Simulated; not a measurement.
# AgNMn3, B3LYP: a self-consistent calculation at fixed positions

Program: an electronic-structure code (development build), plane waves with its own PAW datasets. The cell matches entry 1509463 of the Crystallography Open Database, at 1.022 times its volume per atom.

## Input

Lengths are in Å, energies in eV and positions fractional. Keys for the starting density, mixing and convergence are left out.

```yaml
crystal:
  lattice:
    - [4.04820934, 0.0, 0.0]
    - [0.0, 4.04820934, 0.0]
    - [0.0, 0.0, 4.04820934]
  atoms:
    - { symbol: Ag, position: [0.0, 0.0, 0.0] }
    - { symbol: "N", position: [0.5, 0.5, 0.5] }
    - { symbol: Mn, position: [0.0, 0.5, 0.5], spin: 4.5 }
    - { symbol: Mn, position: [0.5, 0.0, 0.5], spin: 4.5 }
    - { symbol: Mn, position: [0.5, 0.5, 0.0], spin: 4.5 }
kpoints:
  mp_grid: { grid: [5, 5, 5], shift: [0, 0, 0] }
magnetization:
  spin_polarized: true
scf:
  occupations: { method: gaussian, width: 0.059 }
hamiltonian:
  pseudopotentials: { kind: paw }
  xc: b3lyp
basis:
  ecutwfc: 420
```

## Result

- Free energy: -19703.8620 eV per cell, -3940.7724 eV per atom (its zero depends on the PAW datasets)
- Energy extrapolated to zero smearing: -19703.8620 eV per cell
- Valence electrons: 69
- k-points at the start of the run: 10
- Spin: collinear
- Total spin moment of the cell: about 11.0 μB

Electrons near each atom are the smooth valence density's integral over a sphere (radii in Å: Ag 1.40, N 1.02, Mn 1.40). The spheres may overlap, only waves up to 11 Å⁻¹ are summed, and the values aren't ionic charges. The spin moments are the program's own, from other spheres that don't overlap.

| Atom | Electrons | Spin moment, μB |
|---|---|---|
| Ag 1 | 18.25 | -0.07 |
| N 2 | 5.12 | -0.09 |
| Mn 3 | 14.53 | 3.40 |
| Mn 4 | 14.53 | 3.40 |
| Mn 5 | 14.53 | 3.40 |

Long-wave Fourier components of the smooth valence density, as its integral over the cell times exp(-iG·r), in electrons:

| h k l | d, Å | Re | Im |
|---|---|---|---|
| 0 0 1 | 4.048 | -1.00 | 0.00 |
| 0 1 0 | 4.048 | -1.00 | 0.00 |
| 1 0 0 | 4.048 | -1.00 | 0.00 |
| 0 1 1 | 2.862 | 5.40 | 0.00 |
| 0 1 -1 | 2.862 | 5.40 | 0.00 |
| 1 0 1 | 2.862 | 5.40 | 0.00 |
| 1 0 -1 | 2.862 | 5.40 | 0.00 |
| 1 1 0 | 2.862 | 5.40 | 0.00 |
| 1 -1 0 | 2.862 | 5.40 | 0.00 |
| 1 1 1 | 2.337 | 33.4 | 0.00 |
| 1 1 -1 | 2.337 | 33.4 | 0.00 |
| 1 -1 1 | 2.337 | 33.4 | 0.00 |
| 1 -1 -1 | 2.337 | 33.4 | 0.00 |
| 0 0 2 | 2.024 | 33.5 | 0.00 |

This state isn't known to be the ground state.
